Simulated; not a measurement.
# O8Zn4Sr4, r2SCAN: a self-consistent calculation at fixed positions

Program: an electronic-structure code (development build), plane waves with its own PAW datasets. The cell is strained, with displaced atoms. It was generated, and needn't be a real material.

## Input

Lengths are in Å, energies in eV and positions fractional. Keys for the starting density, mixing and convergence are left out.

```yaml
crystal:
  lattice:
    - [3.406037, 0.045822, 0.012182]
    - [0.07988, 5.682243, -0.258539]
    - [0.041346, -0.503354, 11.40833]
  atoms:
    - { symbol: O, position: [0.252002, 0.259824, 0.458323] }
    - { symbol: O, position: [0.774186, 0.236112, 0.949884] }
    - { symbol: O, position: [0.746998, 0.776695, 0.54789] }
    - { symbol: O, position: [0.259747, 0.769242, 0.042193] }
    - { symbol: Zn, position: [0.212097, 0.834557, 0.633214] }
    - { symbol: Zn, position: [0.719068, 0.708278, 0.133045] }
    - { symbol: Zn, position: [0.735918, 0.198059, 0.374784] }
    - { symbol: Zn, position: [0.220296, 0.271256, 0.861908] }
    - { symbol: O, position: [0.183448, 0.041594, 0.754287] }
    - { symbol: O, position: [0.712701, 0.494496, 0.252897] }
    - { symbol: O, position: [0.763388, 0.935929, 0.260301] }
    - { symbol: O, position: [0.229854, 0.510124, 0.750718] }
    - { symbol: Sr, position: [0.232096, 0.208777, 0.146256] }
    - { symbol: Sr, position: [0.751159, 0.306587, 0.642389] }
    - { symbol: Sr, position: [0.699597, 0.835345, 0.874568] }
    - { symbol: Sr, position: [0.249062, 0.681235, 0.378088] }
kpoints:
  mp_grid: { grid: [5, 3, 2], shift: [0.0, 0.0, 0.0] }
magnetization:
  spin_polarized: false
scf:
  occupations: { method: fermi_dirac, width: 0.147 }
  lower_state_search: "off"
hamiltonian:
  pseudopotentials: { kind: paw }
  xc: r2scan
basis:
  ecutwfc: 500
```

## Result

- Free energy: -32085.3702 eV per cell, -2005.3356 eV per atom (its zero depends on the PAW datasets)
- Energy extrapolated to zero smearing: -32085.3701 eV per cell
- Valence electrons: 136
- k-points at the start of the run: 16
- Spin: not polarised

Electrons near each atom are the smooth valence density's integral over a sphere (radii in Å: O 0.95, Zn 1.40, Sr 1.40). The spheres may overlap, only waves up to 11 Å⁻¹ are summed, and the values aren't ionic charges.

| Atom | Electrons |
|---|---|
| O 1 | 5.68 |
| O 2 | 5.70 |
| O 3 | 5.68 |
| O 4 | 5.66 |
| Zn 5 | 12.23 |
| Zn 6 | 12.06 |
| Zn 7 | 11.85 |
| Zn 8 | 12.61 |
| O 9 | 5.94 |
| O 10 | 5.75 |
| O 11 | 5.76 |
| O 12 | 5.72 |
| Sr 13 | 8.07 |
| Sr 14 | 8.19 |
| Sr 15 | 8.15 |
| Sr 16 | 8.17 |

Long-wave Fourier components of the smooth valence density, as the integral over the cell of the density times exp(-iG·r), in electrons:

| h k l | d, Å | Re | Im |
|---|---|---|---|
| 0 0 1 | 11.373 | -1.32 | 1.18 |
| 0 0 2 | 5.687 | -10.9 | 1.88 |
| 0 1 0 | 5.664 | 5.67 | -1.31 |
| 0 1 -1 | 5.261 | -5.29 | -3.66 |
| 0 1 1 | 4.898 | 4.11 | 4.91 |
| 0 1 -2 | 4.206 | -22.5 | 1.49 |
| 0 1 2 | 3.844 | 26.4 | 2.42 |
| 0 0 3 | 3.791 | -1.15 | -0.84 |
| 1 0 0 | 3.405 | 2.43 | 0.24 |
| 0 1 -3 | 3.290 | 5.40 | -1.59 |
| 1 0 1 | 3.270 | 22.5 | 6.57 |
| 1 0 -1 | 3.254 | -24.8 | -6.57 |
| 0 1 3 | 3.028 | 0.62 | 6.17 |
| 1 1 0 | 2.955 | -0.23 | -3.63 |

This state isn't known to be the ground state.
